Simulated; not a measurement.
# S2LaRb, a composed functional: a self-consistent calculation at fixed positions

Program: an electronic-structure code (development build), plane waves with its own PAW datasets. The cell is a known structure type with other elements put in, at an estimated volume. It was generated, and needn't be a real material.

## Input

Lengths are in Å, energies in eV and positions fractional. Keys for the starting density, mixing and convergence are left out.

```yaml
crystal:
  lattice:
    - [4.356646, 0.0, 0.0]
    - [-2.178323, 3.772971, 0.0]
    - [-2.178323, 1.257657, 7.466564]
  atoms:
    - { symbol: S, position: [0.23718, 0.76282, 0.71154] }
    - { symbol: S, position: [0.76282, 0.23718, 0.28846] }
    - { symbol: La, position: [0.5, 0.5, 0.5] }
    - { symbol: Rb, position: [0.0, 0.0, 0.0] }
kpoints:
  mp_grid: { grid: [5, 5, 3], shift: [0.0, 0.0, 0.5] }
magnetization:
  spin_polarized: false
scf:
  occupations: { method: cold, width: 0.0835 }
  lower_state_search: "off"
hamiltonian:
  pseudopotentials: { kind: paw }
  xc: { exchange: r2scan, correlation: pbesol }
basis:
  ecutwfc: 500
```

## Result

- Free energy: -11385.7221 eV per cell, -2846.4305 eV per atom (its zero depends on the PAW datasets)
- Energy extrapolated to zero smearing: -11385.7221 eV per cell
- Valence electrons: 32
- k-points at the start of the run: 24
- Spin: not polarised

Electrons near each atom are the smooth valence density's integral over a sphere (radii in Å: S 1.32, La 1.40, Rb 1.40). The spheres may overlap, only waves up to 11 Å⁻¹ are summed, and the values aren't ionic charges.

| Atom | Electrons |
|---|---|
| S 1 | 5.38 |
| S 2 | 5.38 |
| La 3 | 8.07 |
| Rb 4 | 7.49 |

Long-wave Fourier components of the smooth valence density, as its integral over the cell times exp(-iG·r), in electrons:

| h k l | d, Å | Re | Im |
|---|---|---|---|
| 0 0 1 | 7.467 | -3.86 | 0.00 |
| 0 0 2 | 3.733 | 4.15 | 0.00 |
| 0 1 0 | 3.721 | 0.56 | 0.00 |
| 1 0 0 | 3.721 | 0.56 | 0.00 |
| 1 -1 -1 | 3.721 | 0.56 | 0.00 |
| 0 1 1 | 3.575 | 3.24 | 0.00 |
| 1 0 -1 | 3.575 | 3.24 | 0.00 |
| 1 -1 0 | 3.575 | 3.24 | 0.00 |
| 0 1 -1 | 3.129 | 14.2 | 0.00 |
| 1 0 1 | 3.129 | 14.2 | 0.00 |
| 1 -1 -2 | 3.129 | 14.2 | 0.00 |
| 0 1 2 | 2.886 | 2.24 | 0.00 |
| 1 0 -2 | 2.886 | 2.24 | 0.00 |
| 1 -1 1 | 2.886 | 2.24 | 0.00 |

This state isn't known to be the ground state.
